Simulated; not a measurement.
# F2Re2O2Pd, r2SCAN with spin-orbit coupling: a self-consistent calculation at fixed positions

Program: an electronic-structure code (development build), plane waves with its own PAW datasets. The cell is a known structure type with other elements put in, then strained and with its atoms displaced. It was generated, and needn't be a real material.

## Input

Lengths are in Å, energies in eV and positions fractional. Keys for the starting density, mixing and convergence are left out.

```yaml
crystal:
  lattice:
    - [0.052779, 3.486093, -0.022212]
    - [3.436575, 0.052779, 0.017824]
    - [1.714439, 1.807117, -5.873297]
  atoms:
    - { symbol: F, position: [0.734956, 0.224503, 0.506026] }
    - { symbol: F, position: [0.239025, 0.764845, 0.492799] }
    - { symbol: Re, position: [0.377068, 0.345623, 0.266906], spin: 2, spin_axis: [0.26873, 0.28326, -0.92062] }
    - { symbol: Re, position: [0.636958, 0.628146, 0.724949], spin: 2, spin_axis: [0.26873, 0.28326, -0.92062] }
    - { symbol: O, position: [0.488769, 0.001245, 0.004603] }
    - { symbol: O, position: [0.993862, 0.501784, 0.011198] }
    - { symbol: Pd, position: [0.026358, 0.013485, 0.006973], spin: 1, spin_axis: [0.26873, 0.28326, -0.92062] }
kpoints:
  mp_grid: { grid: [5, 5, 3], shift: [0.0, 0.5, 0.0] }
magnetization:
  noncollinear: true
  spin_orbit: true
scf:
  occupations: { method: fermi_dirac, width: 0.0437 }
hamiltonian:
  pseudopotentials: { kind: paw_fr }
  xc: r2scan
basis:
  ecutwfc: 500
```

## Result

- Free energy: -31428.9693 eV per cell, -4489.8528 eV per atom (its zero depends on the PAW datasets)
- Energy extrapolated to zero smearing: -31428.9608 eV per cell
- Valence electrons: 74
- k-points at the start of the run: 75
- Spin: spinor wavefunctions
- Total spin moment of the cell: about (0.5, 0.6, -1.9) μB

Electrons near each atom are the smooth valence density's integral over a sphere (radii in Å: F 0.96, Re 1.40, O 0.95, Pd 1.40). The spheres may overlap, only waves up to 11 Å⁻¹ are summed, and the values aren't ionic charges. The spin moments are the program's own, under a smooth weight round each atom that overlaps its neighbours', so an atom can show some of a neighbour's spin and they needn't add up to the total.

| Atom | Electrons | Spin moment (x, y, z), μB |
|---|---|---|
| F 1 | 6.81 | 0.04, 0.05, -0.15 |
| F 2 | 6.82 | 0.05, 0.04, -0.17 |
| Re 3 | 13.64 | 0.13, 0.16, -0.58 |
| Re 4 | 13.58 | 0.24, 0.23, -0.77 |
| O 5 | 6.21 | 0.02, 0.02, -0.08 |
| O 6 | 6.16 | 0.02, 0.02, -0.09 |
| Pd 7 | 20.26 | 0.01, 0.00, -0.03 |

Long-wave Fourier components of the smooth valence density, as its integral over the cell times exp(-iG·r), in electrons:

| h k l | d, Å | Re | Im |
|---|---|---|---|
| 0 0 1 | 5.870 | 10.5 | -1.36 |
| 1 0 1 | 3.353 | 0.42 | -2.73 |
| 1 0 0 | 3.329 | -0.23 | -1.65 |
| 0 1 0 | 3.307 | 2.42 | -1.92 |
| 0 1 1 | 3.288 | -0.95 | -2.78 |
| 0 0 2 | 2.935 | 14.6 | -2.60 |
| 1 0 2 | 2.619 | 22.6 | -2.86 |
| 0 1 -1 | 2.595 | 20.4 | 0.08 |
| 1 0 -1 | 2.586 | 21.8 | -1.93 |
| 0 1 2 | 2.568 | 21.4 | 0.14 |
| 1 1 1 | 2.485 | 5.51 | -3.11 |
| 1 -1 0 | 2.410 | 5.26 | -3.31 |
| 1 1 2 | 2.289 | 8.81 | -1.64 |
| 1 1 0 | 2.287 | 8.88 | -1.62 |

This state isn't known to be the ground state.
